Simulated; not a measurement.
# N8, a composed functional: a self-consistent calculation at fixed positions

Program: an electronic-structure code (development build), plane waves with its own PAW datasets. The cell is strained, with displaced atoms. It was generated, and needn't be a real material.

## Input

Lengths are in Å, energies in eV and positions fractional. Keys for the starting density, mixing and convergence are left out.

```yaml
crystal:
  lattice:
    - [5.59840765, 0.04695685, 0.05263329]
    - [0.04695685, 5.6566651, 0.00468437]
    - [0.05263329, 0.00468437, 5.70991692]
  atoms:
    - { symbol: "N", position: [0.04605646, 0.03883465, 0.06294184] }
    - { symbol: "N", position: [0.45991742, 0.94054864, 0.54701533] }
    - { symbol: "N", position: [0.55751518, 0.44063665, 0.94492587] }
    - { symbol: "N", position: [0.95167743, 0.56876762, 0.4423173] }
    - { symbol: "N", position: [0.95323076, 0.93918728, 0.95003496] }
    - { symbol: "N", position: [0.55544123, 0.04045507, 0.43338056] }
    - { symbol: "N", position: [0.4443912, 0.55200958, 0.05838283] }
    - { symbol: "N", position: [0.06669463, 0.44952002, 0.5476105] }
kpoints:
  mp_grid: { grid: [2, 2, 2], shift: [0, 0, 0] }
magnetization:
  spin_polarized: false
scf:
  occupations: { method: fermi_dirac }
hamiltonian:
  pseudopotentials: { kind: paw }
  xc:
    exchange: pbe
    correlation: pbe
    exx: { coeff: 0.169, omega: 0.166 }
basis:
  ecutwfc: 420
```

## Result

The hybrid ran on the mesh above. Its free energy and density were then corrected to a 3×3×3 mesh, by adding the change that a PBE run showed between the two meshes.

- Free energy: -3069.9970 eV per cell, -383.7496 eV per atom (its zero depends on the PAW datasets)
- Valence electrons: 40
- k-points at the start of the run: 8
- Spin: not polarised

Electrons near each atom are the smooth valence density's integral over a sphere (radii in Å: N 1.02). The spheres may overlap, only waves up to 11 Å⁻¹ are summed, and the values aren't ionic charges.

| Atom | Electrons |
|---|---|
| N 1 | 5.88 |
| N 2 | 5.89 |
| N 3 | 5.56 |
| N 4 | 5.50 |
| N 5 | 5.88 |
| N 6 | 5.89 |
| N 7 | 5.57 |
| N 8 | 5.49 |

Long-wave Fourier components of the smooth valence density, as its integral over the cell times exp(-iG·r), in electrons:

| h k l | d, Å | Re | Im |
|---|---|---|---|
| 0 0 1 | 5.709 | -0.06 | -1.19 |
| 0 1 0 | 5.656 | 0.32 | 1.35 |
| 1 0 1 | 4.035 | 0.27 | 0.15 |
| 0 1 1 | 4.021 | 0.20 | -1.06 |
| 0 1 -1 | 4.015 | -0.21 | 0.09 |
| 1 1 0 | 4.012 | 0.09 | 1.41 |
| 1 0 -1 | 3.960 | 0.32 | 0.34 |
| 1 -1 0 | 3.946 | 0.19 | 0.15 |
| 1 1 1 | 3.305 | 23.7 | 0.11 |
| 1 -1 1 | 3.264 | 22.7 | -1.16 |
| 1 1 -1 | 3.261 | 23.3 | -0.20 |
| 1 -1 -1 | 3.228 | 22.3 | -1.52 |
| 0 0 2 | 2.855 | 18.7 | 0.40 |
| 0 2 0 | 2.828 | 18.9 | 0.98 |

This state isn't known to be the ground state.
